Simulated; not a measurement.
# Ga8Dy8, r2SCAN +U: a self-consistent calculation at fixed positions

Program: an electronic-structure code (development build), plane waves with its own PAW datasets. The cell is a known structure type with other elements put in, at an estimated volume. It was generated, and needn't be a real material.

## Input

Lengths are in Å, energies in eV and positions fractional. Keys for the starting density, mixing and convergence are left out.

```yaml
crystal:
  lattice:
    - [4.831302, 3.906159, 0.0]
    - [4.831302, -3.906159, 0.0]
    - [0.0, 0.0, -9.683162]
  atoms:
    - { symbol: Ga, position: [0.614, 0.906, 0.75] }
    - { symbol: Ga, position: [0.386, 0.094, 0.25] }
    - { symbol: Ga, position: [0.906, 0.614, 0.25] }
    - { symbol: Ga, position: [0.094, 0.386, 0.75] }
    - { symbol: Ga, position: [0.689, 0.311, 0.882] }
    - { symbol: Ga, position: [0.311, 0.689, 0.382] }
    - { symbol: Ga, position: [0.311, 0.689, 0.118] }
    - { symbol: Ga, position: [0.689, 0.311, 0.618] }
    - { symbol: Dy, position: [0.3, 0.3, 0.0] }
    - { symbol: Dy, position: [0.7, 0.7, 0.5] }
    - { symbol: Dy, position: [0.7, 0.7, 0.0] }
    - { symbol: Dy, position: [0.3, 0.3, 0.5] }
    - { symbol: Dy, position: [0.0, 0.0, 0.0] }
    - { symbol: Dy, position: [0.0, 0.0, 0.5] }
    - { symbol: Dy, position: [0.212, 0.788, 0.75] }
    - { symbol: Dy, position: [0.788, 0.212, 0.25] }
kpoints:
  mp_grid: { grid: [3, 3, 2], shift: [0.0, 0.0, 0.5] }
magnetization:
  spin_polarized: false
scf:
  occupations: { method: fermi_dirac, width: 0.0129 }
hamiltonian:
  pseudopotentials: { kind: paw }
  xc: r2scan
  hubbard:
    projectors: all-electron-ortho-atomic
    sites: [{ species: Dy, l: f, u_eff: 5.22 }]
basis:
  ecutwfc: 500
```

## Result

- Free energy: -115217.1241 eV per cell, -7201.0703 eV per atom (its zero depends on the PAW datasets)
- Energy extrapolated to zero smearing: -115217.1212 eV per cell
- Valence electrons: 264
- k-points at the start of the run: 9 (the crystal's symmetry wasn't imposed)
- Spin: not polarised

Electrons near each atom are the smooth valence density's integral over a sphere (radii in Å: Ga 1.40, Dy 1.40). The spheres may overlap, only waves up to 11 Å⁻¹ are summed, and the values aren't ionic charges.

| Atom | Electrons |
|---|---|
| Ga 1 | 12.08 |
| Ga 2 | 12.08 |
| Ga 3 | 12.08 |
| Ga 4 | 12.08 |
| Ga 5 | 12.20 |
| Ga 6 | 12.20 |
| Ga 7 | 12.20 |
| Ga 8 | 12.20 |
| Dy 9 | 18.14 |
| Dy 10 | 18.14 |
| Dy 11 | 18.14 |
| Dy 12 | 18.14 |
| Dy 13 | 18.26 |
| Dy 14 | 18.26 |
| Dy 15 | 18.07 |
| Dy 16 | 18.07 |

Eigenvalues of the Hubbard occupation matrices (for one spin):

- Dy 9 4f: 0.00 0.00 0.92 0.98 0.98 0.99 0.99
- Dy 10 4f: 0.00 0.00 0.92 0.98 0.98 0.99 0.99
- Dy 11 4f: 0.00 0.00 0.91 0.98 0.98 0.99 1.00
- Dy 12 4f: 0.00 0.00 0.91 0.98 0.98 0.99 1.00
- Dy 13 4f: 0.00 0.00 0.97 0.98 0.99 0.99 0.99
- Dy 14 4f: 0.00 0.00 0.97 0.98 0.99 0.99 0.99
- Dy 15 4f: 0.00 0.00 0.97 0.97 0.99 0.99 1.00
- Dy 16 4f: 0.00 0.00 0.97 0.97 0.99 0.99 1.00

Long-wave Fourier components of the smooth valence density, as its integral over the cell times exp(-iG·r), in electrons:

| h k l | d, Å | Re | Im |
|---|---|---|---|
| 0 1 0 | 6.075 | 5.73 | 0.00 |
| 1 0 0 | 6.075 | 5.74 | 0.00 |
| 0 1 1 | 5.146 | -1.80 | 0.00 |
| 0 1 -1 | 5.146 | 1.80 | 0.00 |
| 1 0 1 | 5.146 | 1.80 | 0.00 |
| 1 0 -1 | 5.146 | -1.80 | 0.00 |
| 0 0 2 | 4.842 | 24.8 | 0.00 |
| 1 1 0 | 4.831 | 12.6 | 0.00 |
| 1 -1 0 | 3.906 | 22.3 | 0.00 |
| 0 1 2 | 3.786 | 1.28 | 0.00 |
| 0 1 -2 | 3.786 | 1.28 | 0.00 |
| 1 0 2 | 3.786 | 1.29 | 0.00 |
| 1 0 -2 | 3.786 | 1.29 | 0.00 |
| 1 -1 1 | 3.623 | -6.95 | 0.00 |

A later search on this cell and these settings reached a lower state, so the state above isn't the ground state.
